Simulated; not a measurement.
# Na4Fe4F12, a composed functional: a self-consistent calculation at fixed positions

Program: an electronic-structure code (development build), plane waves with its own PAW datasets. The cell is strained, with displaced atoms. It was generated, and needn't be a real material.

## Input

Lengths are in Å, energies in eV and positions fractional. Keys for the starting density, mixing and convergence are left out.

```yaml
crystal:
  lattice:
    - [6.32916, 0.002551, 0.001144]
    - [1.580215, -5.146557, -2.6e-05]
    - [3.163221, 0.00082, -7.519764]
  atoms:
    - { symbol: Na, position: [0.506631, 0.502382, 0.750447] }
    - { symbol: Na, position: [0.004086, 0.53081, 0.747483] }
    - { symbol: Na, position: [0.996395, 0.488961, 0.263883] }
    - { symbol: Na, position: [0.495095, 0.486377, 0.243229] }
    - { symbol: Fe, position: [0.990461, 0.991482, 0.007913], spin: 4.0 }
    - { symbol: Fe, position: [0.49607, 0.989808, 0.998559], spin: 4.0 }
    - { symbol: Fe, position: [0.257376, 0.002926, 0.503659], spin: 4.0 }
    - { symbol: Fe, position: [0.75511, 0.019949, 0.491321], spin: 4.0 }
    - { symbol: F, position: [0.168551, 0.814619, 0.759947] }
    - { symbol: F, position: [0.66534, 0.838669, 0.750929] }
    - { symbol: F, position: [0.334853, 0.182562, 0.251247] }
    - { symbol: F, position: [0.832213, 0.158032, 0.256457] }
    - { symbol: F, position: [0.284673, 0.743174, 0.062175] }
    - { symbol: F, position: [0.779191, 0.738283, 0.049943] }
    - { symbol: F, position: [0.408269, 0.256177, 0.55536] }
    - { symbol: F, position: [0.892773, 0.254872, 0.558634] }
    - { symbol: F, position: [0.209376, 0.280453, 0.951736] }
    - { symbol: F, position: [0.723261, 0.237323, 0.951579] }
    - { symbol: F, position: [0.09334, 0.771754, 0.44633] }
    - { symbol: F, position: [0.592127, 0.741947, 0.456298] }
kpoints:
  mp_grid: { grid: [3, 4, 3], shift: [0.0, 0.5, 0.5] }
magnetization:
  spin_polarized: true
scf:
  occupations: { method: fermi_dirac, width: 0.0521 }
hamiltonian:
  pseudopotentials: { kind: paw }
  xc: { exchange: { pbe: 0.25, rpw86: 0.75 }, correlation: pbe }
basis:
  ecutwfc: 420
```

## Result

- Free energy: -33744.3713 eV per cell, -1687.2186 eV per atom (its zero depends on the PAW datasets)
- Energy extrapolated to zero smearing: -33744.3549 eV per cell
- Valence electrons: 184
- k-points at the start of the run: 18
- Spin: collinear
- Total spin moment of the cell: about 16.0 μB

Electrons near each atom are the smooth valence density's integral over a sphere (radii in Å: Na 1.40, Fe 1.40, F 0.96). The spheres may overlap, only waves up to 11 Å⁻¹ are summed, and the values aren't ionic charges. The spin moments are the program's own, from other spheres that don't overlap.

| Atom | Electrons | Spin moment, μB |
|---|---|---|
| Na 1 | 8.32 | 0.00 |
| Na 2 | 8.37 | 0.00 |
| Na 3 | 8.30 | 0.00 |
| Na 4 | 8.35 | 0.00 |
| Fe 5 | 15.36 | 3.34 |
| Fe 6 | 15.36 | 3.38 |
| Fe 7 | 15.32 | 3.35 |
| Fe 8 | 15.62 | 3.29 |
| F 9 | 6.73 | 0.08 |
| F 10 | 6.73 | 0.09 |
| F 11 | 6.73 | 0.08 |
| F 12 | 6.76 | 0.11 |
| F 13 | 6.71 | 0.09 |
| F 14 | 6.71 | 0.09 |
| F 15 | 6.72 | 0.09 |
| F 16 | 6.73 | 0.09 |
| F 17 | 6.68 | 0.07 |
| F 18 | 6.72 | 0.09 |
| F 19 | 6.72 | 0.09 |
| F 20 | 6.70 | 0.08 |

Long-wave Fourier components of the smooth valence density, as its integral over the cell times exp(-iG·r), in electrons:

| h k l | d, Å | Re | Im |
|---|---|---|---|
| 0 0 1 | 7.520 | -0.27 | -0.95 |
| 1 0 0 | 5.615 | -0.50 | 1.14 |
| 1 0 1 | 5.613 | 0.04 | -1.07 |
| 0 1 0 | 5.147 | 34.8 | 0.24 |
| 1 1 0 | 4.444 | 2.60 | 3.87 |
| 1 1 1 | 4.443 | -1.99 | 0.25 |
| 0 1 1 | 4.248 | -9.50 | 2.36 |
| 0 1 -1 | 4.247 | 7.58 | 5.17 |
| 1 0 -1 | 3.861 | -0.04 | 0.52 |
| 1 0 2 | 3.860 | -1.94 | 3.46 |
| 0 0 2 | 3.760 | 35.1 | -0.26 |
| 1 1 -1 | 3.410 | -1.48 | 2.96 |
| 1 1 2 | 3.409 | -1.68 | -4.80 |
| 1 -1 0 | 3.365 | -1.48 | 1.21 |

A later search on this cell and these settings reached a state 3.9 meV per atom lower, so the state above isn't the ground state.
